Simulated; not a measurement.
# Ag2F6Rb2, PBEsol: a self-consistent calculation at fixed positions

Program: an electronic-structure code (development build), plane waves with its own PAW datasets. The cell is strained, with displaced atoms. It was generated, and needn't be a real material.

## Input

Lengths are in Å, energies in eV and positions fractional. Keys for the starting density, mixing and convergence are left out.

```yaml
crystal:
  lattice:
    - [-3.285977, 3.066797, 4.183321]
    - [3.189581, -3.180247, 4.196121]
    - [3.148139, 3.042409, -4.268476]
  atoms:
    - { symbol: Ag, position: [0.501014, 0.989585, 0.500766] }
    - { symbol: Ag, position: [0.006555, 0.494085, 0.496663] }
    - { symbol: F, position: [0.744826, 0.241404, 0.477449] }
    - { symbol: F, position: [0.235254, 0.734662, 0.504391] }
    - { symbol: Rb, position: [0.240573, 0.250471, 0.992594] }
    - { symbol: Rb, position: [0.746458, 0.743222, 0.995071] }
    - { symbol: F, position: [0.740418, 0.237937, 0.962088] }
    - { symbol: F, position: [0.243669, 0.265907, 0.504766] }
    - { symbol: F, position: [0.266028, 0.754647, 0.036988] }
    - { symbol: F, position: [0.77167, 0.727866, 0.49812] }
kpoints:
  mp_grid: { grid: [4, 4, 4], shift: [0.0, 0.0, 0.0] }
magnetization:
  spin_polarized: false
scf:
  occupations: { method: tetrahedron }
  lower_state_search: "off"
hamiltonian:
  pseudopotentials: { kind: paw }
  xc: pbesol
basis:
  ecutwfc: 420
```

## Result

- Free energy: -26282.5944 eV per cell, -2628.2594 eV per atom (its zero depends on the PAW datasets)
- Valence electrons: 98
- k-points at the start of the run: 36
- Spin: not polarised

Electrons near each atom are the smooth valence density's integral over a sphere (radii in Å: Ag 1.40, F 0.96, Rb 1.40). The spheres may overlap, only waves up to 11 Å⁻¹ are summed, and the values aren't ionic charges.

| Atom | Electrons |
|---|---|
| Ag 1 | 18.18 |
| Ag 2 | 18.26 |
| F 3 | 6.66 |
| F 4 | 6.70 |
| Rb 5 | 7.45 |
| Rb 6 | 7.45 |
| F 7 | 6.69 |
| F 8 | 6.65 |
| F 9 | 6.68 |
| F 10 | 6.65 |

Long-wave Fourier components of the smooth valence density, as the integral over the cell of the density times exp(-iG·r), in electrons:

| h k l | d, Å | Re | Im |
|---|---|---|---|
| 1 0 -1 | 5.110 | -0.70 | 0.95 |
| 0 1 -1 | 5.000 | -0.10 | -0.82 |
| 0 1 0 | 4.994 | -1.44 | 0.40 |
| 1 0 0 | 4.867 | 0.68 | -0.53 |
| 1 -1 0 | 4.496 | -31.5 | 2.44 |
| 0 0 1 | 4.299 | -31.4 | -0.35 |
| 1 1 -1 | 4.188 | 31.0 | -0.90 |
| 1 -1 -1 | 3.166 | 23.9 | -1.94 |
| 0 2 -1 | 3.070 | -23.1 | -1.36 |
| 2 0 -1 | 3.058 | -23.1 | 1.32 |
| 1 1 -2 | 3.055 | -23.7 | 0.18 |
| 1 -1 1 | 3.051 | 23.2 | 0.57 |
| 1 1 0 | 2.947 | -22.2 | 0.65 |
| 2 -1 -1 | 2.716 | -2.91 | -0.35 |

This state isn't known to be the ground state.
